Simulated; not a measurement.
# Lu2ZnH6, a composed functional: a self-consistent calculation at fixed positions

Program: an electronic-structure code (development build), plane waves with its own PAW datasets. The cell is a known structure type with other elements put in, at an estimated volume. It was generated, and needn't be a real material.

## Input

Lengths are in Å, energies in eV and positions fractional. Keys for the starting density, mixing and convergence are left out.

```yaml
crystal:
  lattice:
    - [5.214985, 0.0, 0.0]
    - [-2.607492, 4.516312, 0.0]
    - [0.0, 0.0, 3.883499]
  atoms:
    - { symbol: Lu, position: [0.3333, 0.6667, 0.2641] }
    - { symbol: Lu, position: [0.6667, 0.3333, 0.7359] }
    - { symbol: Zn, position: [0.0, 0.0, 0.0] }
    - { symbol: H, position: [0.8221, 0.1779, 0.243] }
    - { symbol: H, position: [0.8221, 0.6442, 0.243] }
    - { symbol: H, position: [0.3558, 0.1779, 0.243] }
    - { symbol: H, position: [0.1779, 0.8221, 0.757] }
    - { symbol: H, position: [0.6442, 0.8221, 0.757] }
    - { symbol: H, position: [0.1779, 0.3558, 0.757] }
kpoints:
  mp_grid: { grid: [2, 2, 3], shift: [0, 0, 0] }
magnetization:
  spin_polarized: false
scf:
  occupations: { method: fermi_dirac }
hamiltonian:
  pseudopotentials: { kind: paw }
  xc: { preset: r2scan0, exx: 0.303 }
basis:
  ecutwfc: 500
```

## Result

The hybrid ran on the mesh above. Its free energy and density were then corrected to a 4×4×5 mesh, by adding the change that an r2SCAN run showed between the two meshes.

- Free energy: -32896.9567 eV per cell, -3655.2174 eV per atom (its zero depends on the PAW datasets)
- Valence electrons: 68
- k-points at the start of the run: 6
- Spin: not polarised

Electrons near each atom are the smooth valence density's integral over a sphere (radii in Å: Lu 1.40, Zn 1.40, H 0.66). The spheres may overlap, only waves up to 11 Å⁻¹ are summed, and the values aren't ionic charges.

| Atom | Electrons |
|---|---|
| Lu 1 | 22.75 |
| Lu 2 | 22.75 |
| Zn 3 | 11.56 |
| H 4 | 0.65 |
| H 5 | 0.65 |
| H 6 | 0.65 |
| H 7 | 0.65 |
| H 8 | 0.65 |
| H 9 | 0.65 |

Long-wave Fourier components of the smooth valence density, as its integral over the cell times exp(-iG·r), in electrons:

| h k l | d, Å | Re | Im |
|---|---|---|---|
| 0 1 0 | 4.516 | -10.1 | 0.00 |
| 1 0 0 | 4.516 | -10.1 | 0.00 |
| 1 -1 0 | 4.516 | -10.1 | 0.00 |
| 0 0 1 | 3.884 | 6.26 | 0.00 |
| 0 1 1 | 2.945 | 37.6 | 0.00 |
| 0 1 -1 | 2.945 | -17.9 | 0.00 |
| 1 0 1 | 2.945 | -17.9 | 0.00 |
| 1 0 -1 | 2.945 | 37.6 | 0.00 |
| 1 -1 1 | 2.945 | 37.6 | 0.00 |
| 1 -1 -1 | 2.945 | -17.9 | 0.00 |
| 1 1 0 | 2.607 | 38.0 | 0.00 |
| 1 -2 0 | 2.607 | 38.0 | 0.00 |
| 2 -1 0 | 2.607 | 38.0 | 0.00 |
| 0 2 0 | 2.258 | -8.55 | 0.00 |

This state isn't known to be the ground state.
